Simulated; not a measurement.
# Ba4Ca2Be4, a composed functional: a self-consistent calculation at fixed positions

Program: an electronic-structure code (development build), plane waves with its own PAW datasets. The cell is a known structure type with other elements put in, at an estimated volume, with no exact symmetry. It was generated, and needn't be a real material.

## Input

Lengths are in Å, energies in eV and positions fractional. Keys for the starting density, mixing and convergence are left out.

```yaml
crystal:
  lattice:
    - [4.74572441, -0.03672905, 0.00673872]
    - [-0.03672905, 4.80109626, 0.05432694]
    - [0.0166282, 0.13406047, 11.68317226]
  atoms:
    - { symbol: Ba, position: [0.246557, 0.252819, 0.35684] }
    - { symbol: Ba, position: [0.74586, 0.756328, 0.629115] }
    - { symbol: Ca, position: [0.218347, 0.261277, 0.756702] }
    - { symbol: Ca, position: [0.73869, 0.729714, 0.264363] }
    - { symbol: Be, position: [0.244577, 0.253795, 0.105517] }
    - { symbol: Be, position: [0.748854, 0.720333, 0.914698] }
    - { symbol: Ba, position: [0.756831, 0.251334, 0.005475] }
    - { symbol: Ba, position: [0.267482, 0.734313, 0.001824] }
    - { symbol: Be, position: [0.703518, 0.263255, 0.508944] }
    - { symbol: Be, position: [0.203338, 0.722961, 0.502432] }
kpoints:
  mp_grid: { grid: [4, 4, 2], shift: [0.5, 0.0, 0.0] }
magnetization:
  spin_polarized: false
scf:
  occupations: { method: cold, width: 0.1442 }
  lower_state_search: "off"
hamiltonian:
  pseudopotentials: { kind: paw }
  xc: { exchange: { b88: 0.75, rpbe: 0.25 }, correlation: pbe }
basis:
  ecutwfc: 420
```

## Result

- Free energy: -27884.7553 eV per cell, -2788.4755 eV per atom (its zero depends on the PAW datasets)
- Energy extrapolated to zero smearing: -27884.7626 eV per cell
- Valence electrons: 68
- k-points at the start of the run: 16
- Spin: not polarised

Electrons near each atom are the smooth valence density's integral over a sphere (radii in Å: Ba 1.40, Ca 1.40, Be 1.31). The spheres may overlap, only waves up to 11 Å⁻¹ are summed, and the values aren't ionic charges.

| Atom | Electrons |
|---|---|
| Ba 1 | 7.51 |
| Ba 2 | 7.53 |
| Ca 3 | 8.35 |
| Ca 4 | 8.38 |
| Be 5 | 1.86 |
| Be 6 | 1.92 |
| Ba 7 | 7.68 |
| Ba 8 | 7.67 |
| Be 9 | 1.51 |
| Be 10 | 1.52 |

Long-wave Fourier components of the smooth valence density, as its integral over the cell times exp(-iG·r), in electrons:

| h k l | d, Å | Re | Im |
|---|---|---|---|
| 0 0 1 | 11.681 | 5.26 | -1.00 |
| 0 0 2 | 5.840 | 0.54 | 0.92 |
| 0 1 0 | 4.800 | -2.68 | -0.11 |
| 1 0 0 | 4.745 | 0.53 | 0.17 |
| 0 1 1 | 4.476 | 3.42 | -0.74 |
| 0 1 -1 | 4.404 | -4.63 | -1.81 |
| 1 0 1 | 4.401 | 3.89 | 0.42 |
| 1 0 -1 | 4.392 | -4.37 | -2.83 |
| 0 0 3 | 3.894 | 17.1 | 0.48 |
| 0 1 2 | 3.750 | 7.25 | 0.58 |
| 1 0 2 | 3.688 | 6.03 | 1.27 |
| 1 0 -2 | 3.677 | -8.27 | 0.73 |
| 0 1 -2 | 3.667 | -6.11 | 1.66 |
| 1 -1 0 | 3.401 | 12.3 | 2.24 |

This state isn't known to be the ground state.
